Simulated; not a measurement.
# Yb7, PBE: a self-consistent calculation at fixed positions

Program: an electronic-structure code (development build), plane waves with its own PAW datasets. The cell is a crystal's, with a point defect. It was generated, and needn't be a real material.

## Input

Lengths are in Å, energies in eV and positions fractional. Keys for the starting density, mixing and convergence are left out.

```yaml
crystal:
  lattice:
    - [1.811448, 1.825795, 5.636174]
    - [5.566994, -1.834307, 1.837345]
    - [3.766794, 3.69111, -3.818589]
  atoms:
    - { symbol: Yb, position: [0.975294, 0.005783, 0.506343] }
    - { symbol: Yb, position: [0.0088, 0.524733, 0.215567] }
    - { symbol: Yb, position: [0.033521, 0.471197, 0.749156] }
    - { symbol: Yb, position: [0.528169, 0.496518, 0.992417] }
    - { symbol: Yb, position: [0.481564, 0.503298, 0.540418] }
    - { symbol: Yb, position: [0.495046, 0.02521, 0.252794] }
    - { symbol: Yb, position: [0.51063, 0.007064, 0.760566] }
kpoints:
  mp_grid: { grid: [4, 4, 3], shift: [0.5, 0.0, 0.5] }
magnetization:
  spin_polarized: false
scf:
  occupations: { method: methfessel_paxton, width: 0.0329 }
  lower_state_search: "off"
hamiltonian:
  pseudopotentials: { kind: paw }
  xc: pbe
basis:
  ecutwfc: 420
```

## Result

- Free energy: -96562.0543 eV per cell, -13794.5792 eV per atom (its zero depends on the PAW datasets)
- Energy extrapolated to zero smearing: -96562.0540 eV per cell
- Valence electrons: 168
- k-points at the start of the run: 24
- Spin: not polarised

Electrons near each atom are the smooth valence density's integral over a sphere (radii in Å: Yb 1.40). The spheres may overlap, only waves up to 11 Å⁻¹ are summed, and the values aren't ionic charges.

| Atom | Electrons |
|---|---|
| Yb 1 | 22.13 |
| Yb 2 | 22.16 |
| Yb 3 | 22.19 |
| Yb 4 | 22.18 |
| Yb 5 | 22.23 |
| Yb 6 | 22.17 |
| Yb 7 | 22.20 |

Long-wave Fourier components of the smooth valence density, as its integral over the cell times exp(-iG·r), in electrons:

| h k l | d, Å | Re | Im |
|---|---|---|---|
| 0 0 1 | 6.077 | -15.2 | 7.77 |
| 1 0 0 | 5.251 | -21.0 | -0.32 |
| 1 1 0 | 5.251 | -20.4 | 11.2 |
| 0 1 0 | 5.225 | -20.4 | -5.52 |
| 1 0 -1 | 4.793 | -18.5 | 7.67 |
| 0 1 1 | 4.744 | -19.5 | -4.87 |
| 1 1 -1 | 3.990 | -26.2 | -11.5 |
| 1 1 1 | 3.956 | -19.7 | -0.46 |
| 0 1 -1 | 3.471 | -24.8 | 5.30 |
| 1 0 1 | 3.467 | -13.6 | -2.24 |
| 1 -1 -1 | 3.203 | -8.25 | -15.4 |
| 1 0 -2 | 3.087 | -10.9 | 12.3 |
| 0 1 2 | 3.066 | -14.5 | 18.3 |
| 0 0 2 | 3.038 | -16.9 | -12.1 |

This state isn't known to be the ground state.
